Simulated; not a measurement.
# N6C12H18, a composed functional: a self-consistent calculation at fixed positions

Program: an electronic-structure code (development build), plane waves with its own PAW datasets. The cell is a slab in vacuum. It was generated, and needn't be a real material.

## Input

Lengths are in Å, energies in eV and positions fractional. Keys for the starting density, mixing and convergence are left out.

```yaml
crystal:
  lattice:
    - [7.883416, 0.0, 0.0]
    - [0.016444, -4.069568, 0.0]
    - [0.0, 0.0, 21.854915]
  atoms:
    - { symbol: "N", position: [0.097913, 0.685417, 0.14774] }
    - { symbol: "N", position: [0.099916, 0.820751, 0.330578] }
    - { symbol: "N", position: [0.104657, 0.976339, 0.512684] }
    - { symbol: "N", position: [0.603902, 0.571947, 0.166922] }
    - { symbol: "N", position: [0.604153, 0.720703, 0.352416] }
    - { symbol: "N", position: [0.609708, 0.868453, 0.534716] }
    - { symbol: C, position: [0.880676, 0.994291, 0.080361] }
    - { symbol: C, position: [0.878388, 0.129214, 0.262239] }
    - { symbol: C, position: [0.880992, 0.291388, 0.445043] }
    - { symbol: C, position: [0.373094, 0.121735, 0.054364] }
    - { symbol: C, position: [0.377459, 0.269704, 0.234491] }
    - { symbol: C, position: [0.385213, 0.417791, 0.417984] }
    - { symbol: C, position: [0.999455, 0.814199, 0.115183] }
    - { symbol: C, position: [0.001639, 0.952645, 0.300157] }
    - { symbol: C, position: [0.007743, 0.124346, 0.483036] }
    - { symbol: C, position: [0.499531, 0.288679, 0.014539] }
    - { symbol: C, position: [0.501929, 0.445195, 0.198551] }
    - { symbol: C, position: [0.50669, 0.583958, 0.383911] }
    - { symbol: H, position: [0.921877, 0.117572, 0.047135] }
    - { symbol: H, position: [0.928706, 0.30076, 0.22973] }
    - { symbol: H, position: [0.925255, 0.430867, 0.413236] }
    - { symbol: H, position: [0.426553, 0.967275, 0.083485] }
    - { symbol: H, position: [0.419358, 0.110978, 0.270293] }
    - { symbol: H, position: [0.428386, 0.259033, 0.451592] }
    - { symbol: H, position: [0.796701, 0.145761, 0.108762] }
    - { symbol: H, position: [0.80722, 0.30005, 0.292687] }
    - { symbol: H, position: [0.799593, 0.442423, 0.475253] }
    - { symbol: H, position: [0.295319, 0.95119, 0.021663] }
    - { symbol: H, position: [0.299603, 0.10608, 0.20827] }
    - { symbol: H, position: [0.310516, 0.259009, 0.388783] }
    - { symbol: H, position: [0.806235, 0.809519, 0.05448] }
    - { symbol: H, position: [0.808904, 0.949578, 0.237764] }
    - { symbol: H, position: [0.807934, 0.108936, 0.419489] }
    - { symbol: H, position: [0.302303, 0.306371, 0.077993] }
    - { symbol: H, position: [0.309787, 0.450941, 0.261094] }
    - { symbol: H, position: [0.304192, 0.590395, 0.443133] }
kpoints:
  mp_grid: { grid: [3, 5, 1], shift: [0.0, 0.5, 0.0] }
magnetization:
  spin_polarized: false
scf:
  occupations: { method: fermi_dirac }
  lower_state_search: "off"
hamiltonian:
  pseudopotentials: { kind: paw }
  xc: { exchange: rpw86, correlation: pbe }
basis:
  ecutwfc: 420
```

## Result

- Free energy: -5662.3394 eV per cell, -157.2872 eV per atom (its zero depends on the PAW datasets)
- Energy extrapolated to zero smearing: -5662.0537 eV per cell
- Valence electrons: 96
- k-points at the start of the run: 8
- Spin: not polarised

Electrons near each atom are the smooth valence density's integral over a sphere (radii in Å: N 1.02, C 1.06, H 0.66). The spheres may overlap, only waves up to 11 Å⁻¹ are summed, and the values aren't ionic charges.

| Atom | Electrons |
|---|---|
| N 1 | 5.22 |
| N 2 | 5.28 |
| N 3 | 5.23 |
| N 4 | 5.22 |
| N 5 | 5.24 |
| N 6 | 4.03 |
| C 7 | 4.92 |
| C 8 | 4.71 |
| C 9 | 4.80 |
| C 10 | 4.74 |
| C 11 | 4.77 |
| C 12 | 4.87 |
| C 13 | 4.90 |
| C 14 | 4.91 |
| C 15 | 4.85 |
| C 16 | 3.41 |
| C 17 | 4.81 |
| C 18 | 4.93 |
| H 19 | 1.08 |
| H 20 | 0.89 |
| H 21 | 1.05 |
| H 22 | 0.99 |
| H 23 | 0.89 |
| H 24 | 0.93 |
| H 25 | 0.85 |
| H 26 | 0.83 |
| H 27 | 0.84 |
| H 28 | 0.75 |
| H 29 | 0.88 |
| H 30 | 0.87 |
| H 31 | 0.84 |
| H 32 | 0.90 |
| H 33 | 0.86 |
| H 34 | 0.88 |
| H 35 | 0.88 |
| H 36 | 0.85 |

Long-wave Fourier components of the smooth valence density, as its integral over the cell times exp(-iG·r), in electrons:

| h k l | d, Å | Re | Im |
|---|---|---|---|
| 0 0 1 | 21.855 | -9.70 | -53.6 |
| 0 0 2 | 10.928 | 7.79 | -2.88 |
| 1 0 0 | 7.883 | 0.39 | 0.26 |
| 1 0 1 | 7.416 | -4.17 | -2.49 |
| 1 0 -1 | 7.416 | -3.84 | -0.94 |
| 0 0 3 | 7.285 | -8.11 | -13.5 |
| 1 0 2 | 6.393 | 0.55 | -2.00 |
| 1 0 -2 | 6.393 | -0.14 | 1.43 |
| 0 0 4 | 5.464 | 4.40 | -4.56 |
| 1 0 3 | 5.350 | -6.58 | -2.30 |
| 1 0 -3 | 5.350 | -5.28 | -0.02 |
| 1 0 4 | 4.491 | 2.12 | -8.19 |
| 1 0 -4 | 4.491 | 0.78 | 5.46 |
| 0 0 5 | 4.371 | -5.19 | -2.69 |

This state isn't known to be the ground state.
